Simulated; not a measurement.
# Mn2K2P, PBE with spin-orbit coupling: a self-consistent calculation at fixed positions

Program: an electronic-structure code (development build), plane waves with its own PAW datasets. The cell is a crystal's, with a point defect. It was generated, and needn't be a real material.

## Input

Lengths are in Å, energies in eV and positions fractional. Keys for the starting density, mixing and convergence are left out.

```yaml
crystal:
  lattice:
    - [4.401162, -0.104536, -0.028834]
    - [-0.104536, 4.30992, 0.067724]
    - [-0.051719, 0.121475, 7.714966]
  atoms:
    - { symbol: Mn, position: [0.952031, 0.978875, 0.997495], spin: 4.5, spin_axis: [0.9997, -0.02374, -0.00655] }
    - { symbol: Mn, position: [0.510004, 0.538661, 0.006451], spin: 4.5, spin_axis: [0.9997, -0.02374, -0.00655] }
    - { symbol: K, position: [0.544321, 0.005634, 0.643] }
    - { symbol: K, position: [0.059454, 0.522776, 0.379976] }
    - { symbol: P, position: [0.015844, 0.445871, 0.810569] }
kpoints:
  mp_grid: { grid: [4, 4, 3], shift: [0.0, 0.5, 0.0] }
magnetization:
  noncollinear: true
  spin_orbit: true
scf:
  occupations: { method: fermi_dirac }
hamiltonian:
  pseudopotentials: { kind: paw_fr }
  xc: pbe
basis:
  ecutwfc: 420
```

## Result

- Free energy: -11627.7654 eV per cell, -2325.5531 eV per atom (its zero depends on the PAW datasets)
- Energy extrapolated to zero smearing: -11627.7200 eV per cell
- Valence electrons: 53
- k-points at the start of the run: 48
- Spin: spinor wavefunctions
- Total spin moment of the cell: about (0.0, 0.0, -0.1) μB

Electrons near each atom are the smooth valence density's integral over a sphere (radii in Å: Mn 1.40, K 1.40, P 1.39). The spheres may overlap, only waves up to 11 Å⁻¹ are summed, and the values aren't ionic charges. The spin moments are the program's own, under a smooth weight round each atom that overlaps its neighbours', so an atom can show some of a neighbour's spin and they needn't add up to the total.

| Atom | Electrons | Spin moment (x, y, z), μB |
|---|---|---|
| Mn 1 | 13.96 | 0.32, 0.32, 3.63 |
| Mn 2 | 13.86 | -0.33, -0.33, -3.75 |
| K 3 | 7.88 | 0.00, 0.00, 0.00 |
| K 4 | 7.85 | 0.00, 0.00, 0.00 |
| P 5 | 4.44 | 0.00, 0.00, 0.01 |

Long-wave Fourier components of the smooth valence density, as its integral over the cell times exp(-iG·r), in electrons:

| h k l | d, Å | Re | Im |
|---|---|---|---|
| 0 0 1 | 7.712 | 19.0 | 4.51 |
| 1 0 0 | 4.397 | 2.44 | 3.60 |
| 0 1 0 | 4.305 | -2.60 | 4.23 |
| 0 0 2 | 3.856 | 20.2 | 1.31 |
| 1 0 -1 | 3.840 | 2.52 | 9.83 |
| 0 1 1 | 3.809 | 1.72 | 10.5 |
| 1 0 1 | 3.800 | -2.56 | -0.40 |
| 0 1 -1 | 3.710 | -1.70 | -3.36 |
| 1 -1 0 | 3.152 | 8.72 | 7.04 |
| 1 1 0 | 3.005 | 8.04 | 4.83 |
| 1 -1 -1 | 2.950 | 26.9 | 4.34 |
| 0 1 2 | 2.917 | -0.33 | -5.29 |
| 1 0 -2 | 2.917 | -3.43 | -8.05 |
| 1 -1 1 | 2.886 | 24.9 | 0.20 |

This state isn't known to be the ground state.
